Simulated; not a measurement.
# Ge2Ni6C2, a composed functional: a self-consistent calculation at fixed positions

Program: an electronic-structure code (development build), plane waves with its own PAW datasets. The cell is a known structure type with other elements put in, at an estimated volume. It was generated, and needn't be a real material.

## Input

Lengths are in Å, energies in eV and positions fractional. Keys for the starting density, mixing and convergence are left out.

```yaml
crystal:
  lattice:
    - [0.0, 5.185582, 0.0]
    - [5.185582, 0.0, 0.0]
    - [2.592791, 2.592791, -3.888223]
  atoms:
    - { symbol: Ge, position: [0.75, 0.25, 0.5] }
    - { symbol: Ge, position: [0.25, 0.75, 0.5] }
    - { symbol: Ni, position: [0.7, 0.2, 0.0] }
    - { symbol: Ni, position: [0.2, 0.3, 0.0] }
    - { symbol: Ni, position: [0.3, 0.8, 0.0] }
    - { symbol: Ni, position: [0.8, 0.7, 0.0] }
    - { symbol: C, position: [0.0, 0.0, 0.0] }
    - { symbol: C, position: [0.5, 0.5, 0.0] }
    - { symbol: Ni, position: [0.25, 0.25, 0.5] }
    - { symbol: Ni, position: [0.75, 0.75, 0.5] }
kpoints:
  mp_grid: { grid: [3, 3, 3], shift: [0, 0, 0] }
magnetization:
  spin_polarized: false
scf:
  occupations: { method: fermi_dirac }
hamiltonian:
  pseudopotentials: { kind: paw }
  xc:
    exchange: pbe
    correlation: pbe
    exx: [{ coeff: 0.377, omega: 0.933 }, { coeff: 0.031 }]
basis:
  ecutwfc: 420
```

## Result

The hybrid ran on the mesh above. Its free energy and density were then corrected to a 4×4×5 mesh, by adding the change that a PBE run showed between the two meshes.

- Free energy: -44115.5024 eV per cell, -4411.5502 eV per atom (its zero depends on the PAW datasets)
- Valence electrons: 144
- k-points at the start of the run: 6
- Spin: not polarised

Electrons near each atom are the smooth valence density's integral over a sphere (radii in Å: Ge 1.40, Ni 1.38, C 1.06). The spheres may overlap, only waves up to 11 Å⁻¹ are summed, and the values aren't ionic charges.

| Atom | Electrons |
|---|---|
| Ge 1 | 13.13 |
| Ge 2 | 13.13 |
| Ni 3 | 18.53 |
| Ni 4 | 18.53 |
| Ni 5 | 18.53 |
| Ni 6 | 18.53 |
| C 7 | 4.18 |
| C 8 | 4.18 |
| Ni 9 | 18.34 |
| Ni 10 | 18.34 |

Long-wave Fourier components of the smooth valence density, as its integral over the cell times exp(-iG·r), in electrons:

| h k l | d, Å | Re | Im |
|---|---|---|---|
| 0 0 1 | 3.888 | 14.2 | 0.00 |
| 1 1 1 | 3.667 | 8.23 | 0.00 |
| 1 -1 0 | 3.667 | 8.23 | 0.00 |
| 1 1 0 | 2.668 | -8.72 | 0.00 |
| 1 1 2 | 2.668 | -8.72 | 0.00 |
| 1 -1 1 | 2.668 | -8.72 | 0.00 |
| 1 -1 -1 | 2.668 | -8.72 | 0.00 |
| 0 2 1 | 2.593 | 5.88 | 0.00 |
| 2 0 1 | 2.593 | 5.88 | 0.00 |
| 1 2 1 | 2.222 | 25.6 | 0.00 |
| 1 2 2 | 2.222 | 25.6 | 0.00 |
| 1 -2 0 | 2.222 | -25.6 | 0.00 |
| 1 -2 -1 | 2.222 | -25.6 | 0.00 |
| 2 1 1 | 2.222 | -25.6 | 0.00 |

This state isn't known to be the ground state.
